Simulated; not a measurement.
# La2P2Br2, HSE06: a self-consistent calculation at fixed positions

Program: an electronic-structure code (development build), plane waves with its own PAW datasets. The cell is a known structure type with other elements put in, at an estimated volume. It was generated, and needn't be a real material.

## Input

Lengths are in Å, energies in eV and positions fractional. Keys for the starting density, mixing and convergence are left out.

```yaml
crystal:
  lattice:
    - [4.103554, 0.0, 0.0]
    - [0.0, 4.103554, 0.0]
    - [0.0, 0.0, 9.03693]
  atoms:
    - { symbol: La, position: [0.0, 0.5, 0.135] }
    - { symbol: La, position: [0.5, 0.0, 0.865] }
    - { symbol: P, position: [0.0, 0.0, 0.0] }
    - { symbol: P, position: [0.5, 0.5, 0.0] }
    - { symbol: Br, position: [0.0, 0.5, 0.66] }
    - { symbol: Br, position: [0.5, 0.0, 0.34] }
kpoints:
  mp_grid: { grid: [3, 3, 1], shift: [0, 0, 0] }
magnetization:
  spin_polarized: false
scf:
  occupations: { method: fermi_dirac }
hamiltonian:
  pseudopotentials: { kind: paw }
  xc: hse06
basis:
  ecutwfc: 420
```

## Result

The hybrid ran on the mesh above. Its free energy and density were then corrected to a 5×5×2 mesh, by adding the change that a PBE run showed between the two meshes.

- Free energy: -19592.2446 eV per cell, -3265.3741 eV per atom (its zero depends on the PAW datasets)
- Valence electrons: 46
- k-points at the start of the run: 3
- Spin: not polarised

Electrons near each atom are the smooth valence density's integral over a sphere (radii in Å: La 1.40, P 1.39, Br 1.40). The spheres may overlap, only waves up to 11 Å⁻¹ are summed, and the values aren't ionic charges.

| Atom | Electrons |
|---|---|
| La 1 | 8.87 |
| La 2 | 8.87 |
| P 3 | 5.48 |
| P 4 | 5.48 |
| Br 5 | 6.05 |
| Br 6 | 6.05 |

Long-wave Fourier components of the smooth valence density, as its integral over the cell times exp(-iG·r), in electrons:

| h k l | d, Å | Re | Im |
|---|---|---|---|
| 0 0 1 | 9.037 | 14.8 | 0.00 |
| 0 0 2 | 4.519 | 1.02 | 0.00 |
| 0 1 1 | 3.736 | 0.00 | 1.37 |
| 0 1 -1 | 3.736 | 0.00 | -1.37 |
| 1 0 1 | 3.736 | 0.00 | -1.37 |
| 1 0 -1 | 3.736 | 0.00 | 1.37 |
| 0 1 2 | 3.038 | 0.00 | 13.5 |
| 0 1 -2 | 3.038 | 0.00 | -13.5 |
| 1 0 2 | 3.038 | 0.00 | -13.5 |
| 1 0 -2 | 3.038 | 0.00 | 13.5 |
| 0 0 3 | 3.012 | 2.71 | 0.00 |
| 1 1 0 | 2.902 | -9.48 | 0.00 |
| 1 -1 0 | 2.902 | -9.48 | 0.00 |
| 1 1 1 | 2.763 | 0.94 | 0.00 |

This state isn't known to be the ground state.
